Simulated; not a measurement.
# C20Zr20, a composed functional: a self-consistent calculation at fixed positions

Program: an electronic-structure code (development build), plane waves with its own PAW datasets. The cell is a slab in vacuum. It was generated, and needn't be a real material.

## Input

Lengths are in Å, energies in eV and positions fractional. Keys for the starting density, mixing and convergence are left out.

```yaml
crystal:
  lattice:
    - [3.308909, 0.0, 0.0]
    - [1.692065, -2.875887, 0.0]
    - [0.0, 0.0, 64.68739]
  atoms:
    - { symbol: C, position: [0.225922, 0.299023, 0.029673] }
    - { symbol: C, position: [0.558565, 0.687777, 0.074966] }
    - { symbol: C, position: [0.842407, 0.991611, 0.115469] }
    - { symbol: C, position: [0.078629, 0.42024, 0.1614] }
    - { symbol: C, position: [0.389506, 0.852006, 0.203778] }
    - { symbol: C, position: [0.790279, 0.139152, 0.248151] }
    - { symbol: C, position: [0.09057, 0.486458, 0.288623] }
    - { symbol: C, position: [0.355224, 0.881604, 0.336994] }
    - { symbol: C, position: [0.611753, 0.260204, 0.377769] }
    - { symbol: C, position: [0.93419, 0.62756, 0.424056] }
    - { symbol: C, position: [0.305726, 0.960565, 0.462689] }
    - { symbol: C, position: [0.560778, 0.419478, 0.505162] }
    - { symbol: C, position: [0.880761, 0.777796, 0.548273] }
    - { symbol: C, position: [0.105876, 0.102033, 0.594071] }
    - { symbol: C, position: [0.527539, 0.434141, 0.639341] }
    - { symbol: C, position: [0.767936, 0.870039, 0.679335] }
    - { symbol: C, position: [0.049425, 0.265618, 0.721695] }
    - { symbol: C, position: [0.373067, 0.671595, 0.7637] }
    - { symbol: C, position: [0.617249, 0.992333, 0.809476] }
    - { symbol: C, position: [0.993862, 0.41794, 0.852062] }
    - { symbol: Zr, position: [0.568153, 0.574898, 0.009905] }
    - { symbol: Zr, position: [0.938542, 0.936158, 0.053839] }
    - { symbol: Zr, position: [0.151962, 0.305764, 0.095545] }
    - { symbol: Zr, position: [0.408283, 0.6696, 0.140037] }
    - { symbol: Zr, position: [0.822781, 0.075891, 0.185573] }
    - { symbol: Zr, position: [0.079037, 0.448072, 0.224498] }
    - { symbol: Zr, position: [0.427937, 0.827434, 0.265892] }
    - { symbol: Zr, position: [0.751182, 0.110623, 0.310919] }
    - { symbol: Zr, position: [0.964134, 0.625149, 0.354788] }
    - { symbol: Zr, position: [0.275741, 0.915883, 0.396427] }
    - { symbol: Zr, position: [0.552137, 0.366776, 0.443852] }
    - { symbol: Zr, position: [0.933187, 0.62872, 0.482296] }
    - { symbol: Zr, position: [0.190556, 0.044549, 0.525904] }
    - { symbol: Zr, position: [0.524428, 0.457199, 0.570802] }
    - { symbol: Zr, position: [0.872626, 0.825915, 0.620222] }
    - { symbol: Zr, position: [0.142888, 0.239692, 0.658954] }
    - { symbol: Zr, position: [0.410349, 0.629027, 0.701277] }
    - { symbol: Zr, position: [0.728041, 0.927468, 0.741383] }
    - { symbol: Zr, position: [0.023574, 0.246092, 0.786319] }
    - { symbol: Zr, position: [0.408589, 0.701575, 0.832096] }
kpoints:
  mp_grid: { grid: [6, 6, 1], shift: [0.0, 0.5, 0.0] }
magnetization:
  spin_polarized: false
scf:
  occupations: { method: fermi_dirac, width: 0.0198 }
  lower_state_search: "off"
hamiltonian:
  pseudopotentials: { kind: paw }
  xc: { exchange: { rpbe: 0.37, b88: 0.63 }, correlation: lyp }
basis:
  ecutwfc: 420
```

## Result

- Free energy: -88934.0850 eV per cell, -2223.3521 eV per atom (its zero depends on the PAW datasets)
- Energy extrapolated to zero smearing: -88934.0785 eV per cell
- Valence electrons: 320
- k-points at the start of the run: 18
- Spin: not polarised

Electrons near each atom are the smooth valence density's integral over a sphere (radii in Å: C 1.06, Zr 1.40). The spheres may overlap, only waves up to 11 Å⁻¹ are summed, and the values aren't ionic charges.

| Atom | Electrons |
|---|---|
| C 1 | 3.83 |
| C 2 | 3.95 |
| C 3 | 3.84 |
| C 4 | 3.80 |
| C 5 | 4.08 |
| C 6 | 3.94 |
| C 7 | 3.79 |
| C 8 | 3.90 |
| C 9 | 3.92 |
| C 10 | 3.74 |
| C 11 | 4.05 |
| C 12 | 3.87 |
| C 13 | 3.81 |
| C 14 | 3.70 |
| C 15 | 4.07 |
| C 16 | 3.91 |
| C 17 | 3.97 |
| C 18 | 3.82 |
| C 19 | 3.82 |
| C 20 | 3.44 |
| Zr 21 | 10.12 |
| Zr 22 | 10.20 |
| Zr 23 | 10.39 |
| Zr 24 | 10.19 |
| Zr 25 | 10.43 |
| Zr 26 | 10.30 |
| Zr 27 | 10.35 |
| Zr 28 | 10.09 |
| Zr 29 | 10.40 |
| Zr 30 | 10.19 |
| Zr 31 | 10.51 |
| Zr 32 | 10.36 |
| Zr 33 | 10.27 |
| Zr 34 | 10.11 |
| Zr 35 | 10.31 |
| Zr 36 | 10.50 |
| Zr 37 | 10.34 |
| Zr 38 | 10.30 |
| Zr 39 | 10.17 |
| Zr 40 | 10.40 |

Long-wave Fourier components of the smooth valence density, as its integral over the cell times exp(-iG·r), in electrons:

| h k l | d, Å | Re | Im |
|---|---|---|---|
| 0 0 1 | 64.687 | -43.2 | -22.1 |
| 0 0 2 | 32.344 | -27.7 | -36.0 |
| 0 0 3 | 21.562 | -5.42 | -37.9 |
| 0 0 4 | 16.172 | 10.7 | -21.9 |
| 0 0 5 | 12.938 | 10.2 | -19.4 |
| 0 0 6 | 10.781 | 12.5 | -6.38 |
| 0 0 7 | 9.241 | -2.26 | 0.84 |
| 0 0 8 | 8.086 | -0.86 | 2.45 |
| 0 0 9 | 7.188 | -2.11 | -6.12 |
| 0 0 10 | 6.469 | -5.15 | -8.96 |
| 0 0 11 | 5.881 | 13.8 | -13.0 |
| 0 0 12 | 5.391 | 2.44 | -4.34 |
| 0 0 13 | 4.976 | 7.26 | -2.91 |
| 0 0 14 | 4.620 | 5.62 | 0.46 |

This state isn't known to be the ground state.
